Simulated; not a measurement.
# CdSbS2, PBE with spin-orbit coupling: a self-consistent calculation at fixed positions

Program: an electronic-structure code (development build), plane waves with its own PAW datasets. The cell is a known structure type with other elements put in, at an estimated volume. It was generated, and needn't be a real material.

## Input

Lengths are in Å, energies in eV and positions fractional. Keys for the starting density, mixing and convergence are left out.

```yaml
crystal:
  lattice:
    - [1.808246, 3.131972, 0.0]
    - [-1.808246, 3.131972, 0.0]
    - [0.0, 0.0, 6.756739]
  atoms:
    - { symbol: Cd, position: [0.0, 0.0, 0.0] }
    - { symbol: Sb, position: [0.0, 0.0, 0.5] }
    - { symbol: S, position: [0.3333, 0.3334, 0.245] }
    - { symbol: S, position: [0.6667, 0.6666, 0.755] }
kpoints:
  mp_grid: { grid: [6, 6, 3], shift: [0.0, 0.0, 0.5] }
magnetization:
  noncollinear: true
  spin_orbit: true
scf:
  occupations: { method: cold, width: 0.1215 }
hamiltonian:
  pseudopotentials: { kind: paw_fr }
  xc: pbe
basis:
  ecutwfc: 420
```

## Result

- Free energy: -16548.0264 eV per cell, -4137.0066 eV per atom (its zero depends on the PAW datasets)
- Energy extrapolated to zero smearing: -16548.0239 eV per cell
- Valence electrons: 47
- k-points at the start of the run: 34
- Spin: spinor wavefunctions, with every site's spin moment under 0.01 μB

Electrons near each atom are the smooth valence density's integral over a sphere (radii in Å: Cd 1.40, Sb 1.40, S 1.32). The spheres may overlap, only waves up to 11 Å⁻¹ are summed, and the values aren't ionic charges.

| Atom | Electrons |
|---|---|
| Cd 1 | 18.81 |
| Sb 2 | 13.04 |
| S 3 | 5.41 |
| S 4 | 5.41 |

Long-wave Fourier components of the smooth valence density, as its integral over the cell times exp(-iG·r), in electrons:

| h k l | d, Å | Re | Im |
|---|---|---|---|
| 0 0 1 | 6.757 | 5.41 | 0.00 |
| 0 0 2 | 3.378 | 17.8 | 0.00 |
| 0 1 0 | 3.132 | 20.1 | 0.00 |
| 1 0 0 | 3.132 | 20.1 | 0.00 |
| 1 1 0 | 3.132 | 20.1 | 0.00 |
| 0 1 1 | 2.841 | 0.33 | 0.00 |
| 0 1 -1 | 2.841 | 8.58 | 0.00 |
| 1 0 1 | 2.841 | 0.33 | 0.00 |
| 1 0 -1 | 2.841 | 8.58 | 0.00 |
| 1 1 1 | 2.841 | 8.58 | 0.00 |
| 1 1 -1 | 2.841 | 0.33 | 0.00 |
| 0 1 2 | 2.297 | 19.0 | 0.00 |
| 0 1 -2 | 2.297 | 19.2 | 0.00 |
| 1 0 2 | 2.297 | 19.0 | 0.00 |

This state isn't known to be the ground state.
